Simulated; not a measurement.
# Ag2Ce2, PBE +U: a self-consistent calculation at fixed positions

Program: an electronic-structure code (development build), plane waves with its own PAW datasets. The cell is strained, with displaced atoms. It was generated, and needn't be a real material.

## Input

Lengths are in Å, energies in eV and positions fractional. Keys for the starting density, mixing and convergence are left out.

```yaml
crystal:
  lattice:
    - [7.748579, -0.010535, 0.144682]
    - [-0.005268, 4.015307, 0.020816]
    - [0.072341, 0.020816, 3.732103]
  atoms:
    - { symbol: Ag, position: [0.989274, 0.057512, 0.008197] }
    - { symbol: Ag, position: [0.524417, 0.019857, 0.998528] }
    - { symbol: Ce, position: [0.266672, 0.512763, 0.457913], spin: 1.0 }
    - { symbol: Ce, position: [0.767641, 0.45705, 0.431217], spin: 1.0 }
kpoints:
  mp_grid: { grid: [3, 5, 5], shift: [0.0, 0.0, 0.5] }
magnetization:
  spin_polarized: true
scf:
  occupations: { method: fermi_dirac }
hamiltonian:
  pseudopotentials: { kind: paw }
  xc: pbe
  hubbard:
    projectors: all-electron-ortho-atomic
    sites: [{ species: Ce, l: f, u_eff: 3.15 }]
basis:
  ecutwfc: 420
```

## Result

- Free energy: -28331.6069 eV per cell, -7082.9017 eV per atom (its zero depends on the PAW datasets)
- Energy extrapolated to zero smearing: -28331.5333 eV per cell
- Valence electrons: 62
- k-points at the start of the run: 38
- Spin: collinear
- Total spin moment of the cell: about 2.7 μB

Electrons near each atom are the smooth valence density's integral over a sphere (radii in Å: Ag 1.40, Ce 1.40). The spheres may overlap, only waves up to 11 Å⁻¹ are summed, and the values aren't ionic charges. The spin moments are the program's own, from other spheres that don't overlap.

| Atom | Electrons | Spin moment, μB |
|---|---|---|
| Ag 1 | 18.08 | 0.02 |
| Ag 2 | 18.04 | 0.02 |
| Ce 3 | 9.23 | 1.18 |
| Ce 4 | 9.30 | 1.04 |

Long-wave Fourier components of the smooth valence density, as its integral over the cell times exp(-iG·r), in electrons:

| h k l | d, Å | Re | Im |
|---|---|---|---|
| 1 0 0 | 7.744 | 0.23 | 3.92 |
| 0 1 0 | 4.015 | 15.7 | -8.47 |
| 2 0 0 | 3.872 | 16.1 | 0.30 |
| 0 0 1 | 3.730 | 17.4 | -4.84 |
| 1 -1 0 | 3.569 | -3.31 | 6.70 |
| 1 1 0 | 3.560 | 1.91 | -0.25 |
| 1 0 1 | 3.412 | 1.00 | 2.38 |
| 1 0 -1 | 3.312 | -0.75 | 4.18 |
| 2 -1 0 | 2.791 | 29.7 | 1.14 |
| 2 1 0 | 2.783 | 30.2 | -8.59 |
| 0 1 1 | 2.748 | 29.2 | -2.90 |
| 2 0 1 | 2.739 | 30.5 | -1.46 |
| 0 1 -1 | 2.718 | 29.9 | -7.00 |
| 2 0 -1 | 2.637 | 27.9 | -5.18 |

This state isn't known to be the ground state. An open f shell has many self-consistent states, and a run often ends in a higher one.
